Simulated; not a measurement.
# Ag3Ca3As3, r2SCAN: a self-consistent calculation at fixed positions

Program: an electronic-structure code (development build), plane waves with its own PAW datasets. The cell is a slab in vacuum. It was generated, and needn't be a real material.

## Input

Lengths are in Å, energies in eV and positions fractional. Keys for the starting density, mixing and convergence are left out.

```yaml
crystal:
  lattice:
    - [4.399828, 0.0, 0.0]
    - [-0.149794, 7.261522, 0.0]
    - [0.0, 0.0, 22.28785655]
  atoms:
    - { symbol: Ag, position: [0.02624, 0.002221, 0.49909057] }
    - { symbol: Ag, position: [0.001536, 0.626582, 0.42845676] }
    - { symbol: Ag, position: [0.032867, 0.625533, 0.56842786] }
    - { symbol: Ca, position: [0.498038, 0.336852, 0.5013378] }
    - { symbol: Ca, position: [0.5288, 0.963386, 0.6186264] }
    - { symbol: Ca, position: [0.474986, 0.952676, 0.3813736] }
    - { symbol: As, position: [0.010285, 0.249844, 0.40374725] }
    - { symbol: As, position: [0.037008, 0.245166, 0.59353687] }
    - { symbol: As, position: [0.521784, 0.743946, 0.49890257] }
kpoints:
  mp_grid: { grid: [4, 3, 1], shift: [0.5, 0.5, 0.0] }
magnetization:
  spin_polarized: false
scf:
  occupations: { method: fermi_dirac }
  lower_state_search: "off"
hamiltonian:
  pseudopotentials: { kind: paw }
  xc: r2scan
efield:
  axis: 3
  dipole_correction: true
  amplitude: 0.27
basis:
  ecutwfc: 500
```

## Result

- Free energy: -42873.9905 eV per cell, -4763.7767 eV per atom (its zero depends on the PAW datasets)
- Energy extrapolated to zero smearing: -42873.9529 eV per cell
- Valence electrons: 132
- k-points at the start of the run: 6
- Spin: not polarised

Electrons near each atom are the smooth valence density's integral over a sphere (radii in Å: Ag 1.40, Ca 1.40, As 1.40). The spheres may overlap, only waves up to 11 Å⁻¹ are summed, and the values aren't ionic charges.

| Atom | Electrons |
|---|---|
| Ag 1 | 18.03 |
| Ag 2 | 17.96 |
| Ag 3 | 17.96 |
| Ca 4 | 8.41 |
| Ca 5 | 8.33 |
| Ca 6 | 8.33 |
| As 7 | 13.95 |
| As 8 | 14.01 |
| As 9 | 14.05 |

Long-wave Fourier components of the smooth valence density, as its integral over the cell times exp(-iG·r), in electrons:

| h k l | d, Å | Re | Im |
|---|---|---|---|
| 0 0 1 | 22.288 | -117 | -0.76 |
| 0 0 2 | 11.144 | 78.2 | 0.95 |
| 0 0 3 | 7.429 | -32.4 | -0.44 |
| 0 1 0 | 7.261 | 4.76 | 7.29 |
| 0 1 1 | 6.904 | -2.16 | -8.40 |
| 0 1 -1 | 6.904 | -3.34 | -9.12 |
| 0 1 2 | 6.084 | -2.33 | 11.7 |
| 0 1 -2 | 6.084 | -0.25 | 12.7 |
| 0 0 4 | 5.572 | -3.56 | -0.50 |
| 0 1 3 | 5.193 | 4.14 | -15.2 |
| 0 1 -3 | 5.193 | 1.66 | -15.7 |
| 0 0 5 | 4.458 | 20.0 | 1.41 |
| 0 1 4 | 4.420 | 0.23 | 16.6 |
| 0 1 -4 | 4.420 | 2.54 | 15.8 |

This state isn't known to be the ground state.
